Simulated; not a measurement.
# Ti2Sb2, PBE: a self-consistent calculation at fixed positions

Program: an electronic-structure code (development build), plane waves with its own PAW datasets. The cell is strained, with displaced atoms. It was generated, and needn't be a real material.

## Input

Lengths are in Å, energies in eV and positions fractional. Keys for the starting density, mixing and convergence are left out.

```yaml
crystal:
  lattice:
    - [2.065873, 3.520932, 0.014835]
    - [-2.040629, 3.506357, -0.005834]
    - [0.031463, 0.00791, 6.078818]
  atoms:
    - { symbol: Ti, position: [0.312611, 0.310073, 0.227181] }
    - { symbol: Ti, position: [0.706327, 0.606743, 0.748555] }
    - { symbol: Sb, position: [0.044668, 0.993669, 0.015326] }
    - { symbol: Sb, position: [0.016156, 0.960993, 0.507534] }
kpoints:
  mp_grid: { grid: [5, 5, 3], shift: [0.5, 0.5, 0.0] }
magnetization:
  spin_polarized: false
scf:
  occupations: { method: fermi_dirac }
  lower_state_search: "off"
hamiltonian:
  pseudopotentials: { kind: paw }
  xc: pbe
basis:
  ecutwfc: 420
```

## Result

- Free energy: -17968.2916 eV per cell, -4492.0729 eV per atom (its zero depends on the PAW datasets)
- Energy extrapolated to zero smearing: -17968.2049 eV per cell
- Valence electrons: 54
- k-points at the start of the run: 38
- Spin: not polarised

Electrons near each atom are the smooth valence density's integral over a sphere (radii in Å: Ti 1.40, Sb 1.40). The spheres may overlap, only waves up to 11 Å⁻¹ are summed, and the values aren't ionic charges.

| Atom | Electrons |
|---|---|
| Ti 1 | 10.95 |
| Ti 2 | 10.83 |
| Sb 3 | 13.47 |
| Sb 4 | 13.36 |

Long-wave Fourier components of the smooth valence density, as its integral over the cell times exp(-iG·r), in electrons:

| h k l | d, Å | Re | Im |
|---|---|---|---|
| 0 0 1 | 6.079 | 1.35 | -0.53 |
| 1 0 0 | 3.556 | 14.4 | -3.54 |
| 0 1 0 | 3.534 | 10.3 | 0.27 |
| 1 1 0 | 3.514 | 10.6 | -2.84 |
| 1 0 1 | 3.083 | -14.9 | -2.29 |
| 0 1 -1 | 3.065 | 11.3 | 0.66 |
| 1 0 -1 | 3.056 | 13.4 | -3.02 |
| 0 1 1 | 3.046 | -11.5 | -6.40 |
| 1 1 1 | 3.045 | 10.6 | -0.64 |
| 0 0 2 | 3.039 | 3.44 | -4.85 |
| 1 1 -1 | 3.039 | -12.5 | -4.62 |
| 1 0 2 | 2.322 | 15.3 | -4.33 |
| 0 1 -2 | 2.313 | 21.2 | 4.83 |
| 1 1 2 | 2.301 | 20.2 | 0.15 |

This state isn't known to be the ground state.
